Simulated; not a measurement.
# Ta3Ge6, PBE: a self-consistent calculation at fixed positions

Program: an electronic-structure code (development build), plane waves with its own PAW datasets. The cell is strained, with displaced atoms. It was generated, and needn't be a real material.

## Input

Lengths are in Å, energies in eV and positions fractional. Keys for the starting density, mixing and convergence are left out.

```yaml
crystal:
  lattice:
    - [2.495206, 4.329849, -0.03761]
    - [-2.444663, 4.300668, -0.021997]
    - [-0.02409, -0.0531, 7.781552]
  atoms:
    - { symbol: Ta, position: [0.44296, 0.559483, 0.484141] }
    - { symbol: Ta, position: [0.545683, 0.914607, 0.821703] }
    - { symbol: Ta, position: [0.94451, 0.538815, 0.15589] }
    - { symbol: Ge, position: [0.181684, 0.14272, 0.537614] }
    - { symbol: Ge, position: [0.814009, 0.333201, 0.831192] }
    - { symbol: Ge, position: [0.624822, 0.192615, 0.216261] }
    - { symbol: Ge, position: [0.784997, 0.851959, 0.504635] }
    - { symbol: Ge, position: [0.15522, 0.680914, 0.854841] }
    - { symbol: Ge, position: [0.30418, 0.852477, 0.205945] }
kpoints:
  mp_grid: { grid: [4, 4, 3], shift: [0.5, 0.0, 0.0] }
magnetization:
  spin_polarized: false
scf:
  occupations: { method: fermi_dirac }
  lower_state_search: "off"
hamiltonian:
  pseudopotentials: { kind: paw }
  xc: pbe
basis:
  ecutwfc: 420
```

## Result

- Free energy: -55564.8860 eV per cell, -6173.8762 eV per atom (its zero depends on the PAW datasets)
- Energy extrapolated to zero smearing: -55564.8094 eV per cell
- Valence electrons: 123
- k-points at the start of the run: 24
- Spin: not polarised

Electrons near each atom are the smooth valence density's integral over a sphere (radii in Å: Ta 1.40, Ge 1.40). The spheres may overlap, only waves up to 11 Å⁻¹ are summed, and the values aren't ionic charges.

| Atom | Electrons |
|---|---|
| Ta 1 | 11.29 |
| Ta 2 | 11.19 |
| Ta 3 | 10.94 |
| Ge 4 | 13.07 |
| Ge 5 | 13.01 |
| Ge 6 | 13.01 |
| Ge 7 | 13.08 |
| Ge 8 | 12.95 |
| Ge 9 | 13.04 |

Long-wave Fourier components of the smooth valence density, as its integral over the cell times exp(-iG·r), in electrons:

| h k l | d, Å | Re | Im |
|---|---|---|---|
| 0 0 1 | 7.781 | -5.09 | -0.51 |
| 1 1 0 | 4.315 | 2.50 | -3.36 |
| 1 0 0 | 4.309 | -2.45 | 1.65 |
| 0 1 0 | 4.266 | 4.91 | 9.37 |
| 0 0 2 | 3.890 | -7.24 | 4.57 |
| 1 1 -1 | 3.796 | 0.40 | 3.70 |
| 1 0 -1 | 3.789 | 7.09 | -5.16 |
| 1 1 1 | 3.752 | 9.15 | -1.58 |
| 1 0 1 | 3.750 | 2.91 | 10.6 |
| 0 1 -1 | 3.743 | -8.36 | 4.01 |
| 0 1 1 | 3.738 | -11.0 | -1.71 |
| 1 1 -2 | 2.909 | -5.08 | -8.36 |
| 1 0 -2 | 2.905 | 11.1 | -3.10 |
| 0 1 -2 | 2.877 | 5.25 | 11.2 |

This state isn't known to be the ground state.
